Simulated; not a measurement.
# O6Sb4, r2SCAN with spin-orbit coupling: a self-consistent calculation at fixed positions

Program: an electronic-structure code (development build), plane waves with its own PAW datasets. The cell is a known structure type with other elements put in, at an estimated volume. It was generated, and needn't be a real material.

## Input

Lengths are in Å, energies in eV and positions fractional. Keys for the starting density, mixing and convergence are left out.

```yaml
crystal:
  lattice:
    - [6.70927, 0.0, 0.0]
    - [0.0, 6.70927, 0.0]
    - [0.0, 0.0, 3.539011]
  atoms:
    - { symbol: O, position: [0.0, 0.0, 0.0] }
    - { symbol: O, position: [0.5, 0.5, 0.0] }
    - { symbol: O, position: [0.18, 0.68, 0.5] }
    - { symbol: O, position: [0.32, 0.18, 0.5] }
    - { symbol: O, position: [0.82, 0.32, 0.5] }
    - { symbol: O, position: [0.68, 0.82, 0.5] }
    - { symbol: Sb, position: [0.39, 0.89, 0.0] }
    - { symbol: Sb, position: [0.11, 0.39, 0.0] }
    - { symbol: Sb, position: [0.61, 0.11, 0.0] }
    - { symbol: Sb, position: [0.89, 0.61, 0.0] }
kpoints:
  mp_grid: { grid: [3, 3, 5], shift: [0.0, 0.0, 0.5] }
magnetization:
  noncollinear: true
  spin_orbit: true
scf:
  occupations: { method: fermi_dirac, width: 0.0744 }
hamiltonian:
  pseudopotentials: { kind: paw_fr }
  xc: r2scan
basis:
  ecutwfc: 500
```

## Result

- Free energy: -29337.2390 eV per cell, -2933.7239 eV per atom (its zero depends on the PAW datasets)
- Energy extrapolated to zero smearing: -29337.1842 eV per cell
- Valence electrons: 96
- k-points at the start of the run: 9
- Spin: spinor wavefunctions, with every site's spin moment under 0.01 μB

Electrons near each atom are the smooth valence density's integral over a sphere (radii in Å: O 0.95, Sb 1.40). The spheres may overlap, only waves up to 11 Å⁻¹ are summed, and the values aren't ionic charges.

| Atom | Electrons |
|---|---|
| O 1 | 5.33 |
| O 2 | 5.33 |
| O 3 | 5.43 |
| O 4 | 5.43 |
| O 5 | 5.43 |
| O 6 | 5.43 |
| Sb 7 | 13.20 |
| Sb 8 | 13.20 |
| Sb 9 | 13.20 |
| Sb 10 | 13.20 |

Long-wave Fourier components of the smooth valence density, as its integral over the cell times exp(-iG·r), in electrons:

| h k l | d, Å | Re | Im |
|---|---|---|---|
| 1 1 0 | 4.744 | -20.3 | 0.00 |
| 1 -1 0 | 4.744 | -20.3 | 0.00 |
| 0 0 1 | 3.539 | 29.4 | 0.00 |
| 0 2 0 | 3.355 | 4.95 | 0.00 |
| 2 0 0 | 3.355 | 4.95 | 0.00 |
| 1 2 0 | 3.001 | 9.37 | 0.00 |
| 1 -2 0 | 3.001 | -9.37 | 0.00 |
| 2 1 0 | 3.001 | -9.37 | 0.00 |
| 2 -1 0 | 3.001 | 9.37 | 0.00 |
| 1 1 1 | 2.837 | -8.69 | 0.00 |
| 1 1 -1 | 2.837 | -8.69 | 0.00 |
| 1 -1 1 | 2.837 | -8.69 | 0.00 |
| 1 -1 -1 | 2.837 | -8.69 | 0.00 |
| 0 2 1 | 2.435 | 22.6 | 0.00 |

A later search on this cell and these settings reached a state 34 meV per atom lower, so the state above isn't the ground state.
